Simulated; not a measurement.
# Zr4Pd12, PBE: a self-consistent calculation at fixed positions

Program: an electronic-structure code (development build), plane waves with its own PAW datasets. The cell is strained, with displaced atoms. It was generated, and needn't be a real material.

## Input

Lengths are in Å, energies in eV and positions fractional. Keys for the starting density, mixing and convergence are left out.

```yaml
crystal:
  lattice:
    - [2.81349, 4.862386, 0.004551]
    - [-2.794746, 4.851564, -0.048303]
    - [0.086974, -0.041568, 9.52753]
  atoms:
    - { symbol: Zr, position: [0.037142, 0.019329, 0.988961] }
    - { symbol: Zr, position: [0.044994, 0.024965, 0.507091] }
    - { symbol: Zr, position: [0.247084, 0.402321, 0.252663] }
    - { symbol: Zr, position: [0.675515, 0.657592, 0.72375] }
    - { symbol: Pd, position: [0.856032, 0.889306, 0.283847] }
    - { symbol: Pd, position: [0.189184, 0.667815, 0.762469] }
    - { symbol: Pd, position: [0.367014, 0.829886, 0.262793] }
    - { symbol: Pd, position: [0.224789, 0.125617, 0.72305] }
    - { symbol: Pd, position: [0.807923, 0.373179, 0.233983] }
    - { symbol: Pd, position: [0.646127, 0.207917, 0.756064] }
    - { symbol: Pd, position: [0.506937, 0.500164, 0.997197] }
    - { symbol: Pd, position: [0.490009, 0.998074, 0.512801] }
    - { symbol: Pd, position: [0.979226, 0.507968, 0.041214] }
    - { symbol: Pd, position: [0.492145, 0.508692, 0.516662] }
    - { symbol: Pd, position: [0.522904, 0.955533, 0.98819] }
    - { symbol: Pd, position: [0.005483, 0.510575, 0.469095] }
kpoints:
  mp_grid: { grid: [4, 4, 2], shift: [0.5, 0.0, 0.5] }
magnetization:
  spin_polarized: false
scf:
  occupations: { method: fermi_dirac }
  lower_state_search: "off"
hamiltonian:
  pseudopotentials: { kind: paw }
  xc: pbe
basis:
  ecutwfc: 420
```

## Result

- Free energy: -100416.8307 eV per cell, -6276.0519 eV per atom (its zero depends on the PAW datasets)
- Energy extrapolated to zero smearing: -100416.7701 eV per cell
- Valence electrons: 264
- k-points at the start of the run: 16
- Spin: not polarised

Electrons near each atom are the smooth valence density's integral over a sphere (radii in Å: Zr 1.40, Pd 1.40). The spheres may overlap, only waves up to 11 Å⁻¹ are summed, and the values aren't ionic charges.

| Atom | Electrons |
|---|---|
| Zr 1 | 10.06 |
| Zr 2 | 10.32 |
| Zr 3 | 10.42 |
| Zr 4 | 10.21 |
| Pd 5 | 17.53 |
| Pd 6 | 17.45 |
| Pd 7 | 17.43 |
| Pd 8 | 17.70 |
| Pd 9 | 17.66 |
| Pd 10 | 17.48 |
| Pd 11 | 17.46 |
| Pd 12 | 17.71 |
| Pd 13 | 17.66 |
| Pd 14 | 17.51 |
| Pd 15 | 17.40 |
| Pd 16 | 17.64 |

Long-wave Fourier components of the smooth valence density, as the integral over the cell of the density times exp(-iG·r), in electrons:

| h k l | d, Å | Re | Im |
|---|---|---|---|
| 0 0 1 | 9.526 | -6.32 | -1.65 |
| 1 0 0 | 4.865 | -13.4 | -5.13 |
| 1 1 0 | 4.857 | -2.65 | -12.3 |
| 0 1 0 | 4.848 | -9.82 | 6.76 |
| 0 0 2 | 4.763 | -0.56 | -2.52 |
| 0 1 -1 | 4.357 | -17.3 | -8.98 |
| 1 0 1 | 4.353 | 14.5 | -11.3 |
| 1 1 -1 | 4.343 | 13.7 | -9.01 |
| 1 0 -1 | 4.312 | -15.5 | 26.3 |
| 1 1 1 | 4.311 | -5.50 | 4.54 |
| 0 1 1 | 4.285 | 5.89 | 9.23 |
| 0 1 -2 | 3.433 | -3.71 | -5.34 |
| 1 0 2 | 3.423 | -14.7 | 4.34 |
| 1 1 -2 | 3.416 | -6.41 | -11.3 |

This state isn't known to be the ground state.
